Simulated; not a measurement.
# Se4In2Zn, r2SCAN: a self-consistent calculation at fixed positions

Program: an electronic-structure code (development build), plane waves with its own PAW datasets. The cell matches entry 1537376 of the Crystallography Open Database, at 0.993 times its volume per atom.

## Input

Lengths are in Å, energies in eV and positions fractional. Keys for the starting density, mixing and convergence are left out.

```yaml
crystal:
  lattice:
    - [0.0, 5.696948, 0.0]
    - [5.696948, 0.0, 0.0]
    - [2.848474, 2.848474, -5.69595]
  atoms:
    - { symbol: Se, position: [0.35, 0.39, 0.74] }
    - { symbol: Se, position: [0.61, 0.09, 0.26] }
    - { symbol: Se, position: [0.91, 0.87, 0.74] }
    - { symbol: Se, position: [0.13, 0.65, 0.26] }
    - { symbol: In, position: [0.75, 0.25, 0.5] }
    - { symbol: Zn, position: [0.0, 0.0, 0.0] }
    - { symbol: In, position: [0.5, 0.5, 0.0] }
kpoints:
  mp_grid: { grid: [4, 4, 3], shift: [0.5, 0.5, 0.0] }
magnetization:
  spin_polarized: false
scf:
  occupations: { method: fermi_dirac }
  lower_state_search: "off"
hamiltonian:
  pseudopotentials: { kind: paw }
  xc: r2scan
basis:
  ecutwfc: 500
```

## Result

- Free energy: -36467.0541 eV per cell, -5209.5792 eV per atom (its zero depends on the PAW datasets)
- Energy extrapolated to zero smearing: -36467.0541 eV per cell
- Valence electrons: 102
- k-points at the start of the run: 24
- Spin: not polarised

Electrons near each atom are the smooth valence density's integral over a sphere (radii in Å: Se 1.40, In 1.40, Zn 1.40). The spheres may overlap, only waves up to 11 Å⁻¹ are summed, and the values aren't ionic charges.

| Atom | Electrons |
|---|---|
| Se 1 | 15.12 |
| Se 2 | 15.12 |
| Se 3 | 15.12 |
| Se 4 | 15.12 |
| In 5 | 11.53 |
| Zn 6 | 11.36 |
| In 7 | 11.51 |

Long-wave Fourier components of the smooth valence density, as its integral over the cell times exp(-iG·r), in electrons:

| h k l | d, Å | Re | Im |
|---|---|---|---|
| 0 0 1 | 5.696 | 7.02 | 0.00 |
| 0 1 0 | 5.095 | 2.35 | -5.25 |
| 0 1 1 | 5.095 | 2.35 | 5.25 |
| 1 0 0 | 5.095 | 2.35 | 5.25 |
| 1 0 1 | 5.095 | 2.35 | -5.25 |
| 1 1 1 | 4.028 | 8.88 | 0.00 |
| 1 -1 0 | 4.028 | 8.88 | 0.00 |
| 1 1 0 | 3.289 | 25.1 | 45.3 |
| 1 1 2 | 3.289 | 25.1 | -45.3 |
| 1 -1 1 | 3.289 | 25.1 | 45.3 |
| 1 -1 -1 | 3.289 | 25.1 | -45.3 |
| 0 1 2 | 3.160 | -1.34 | -11.3 |
| 0 1 -1 | 3.160 | -1.34 | 11.3 |
| 1 0 2 | 3.160 | -1.34 | 11.3 |

This state isn't known to be the ground state.
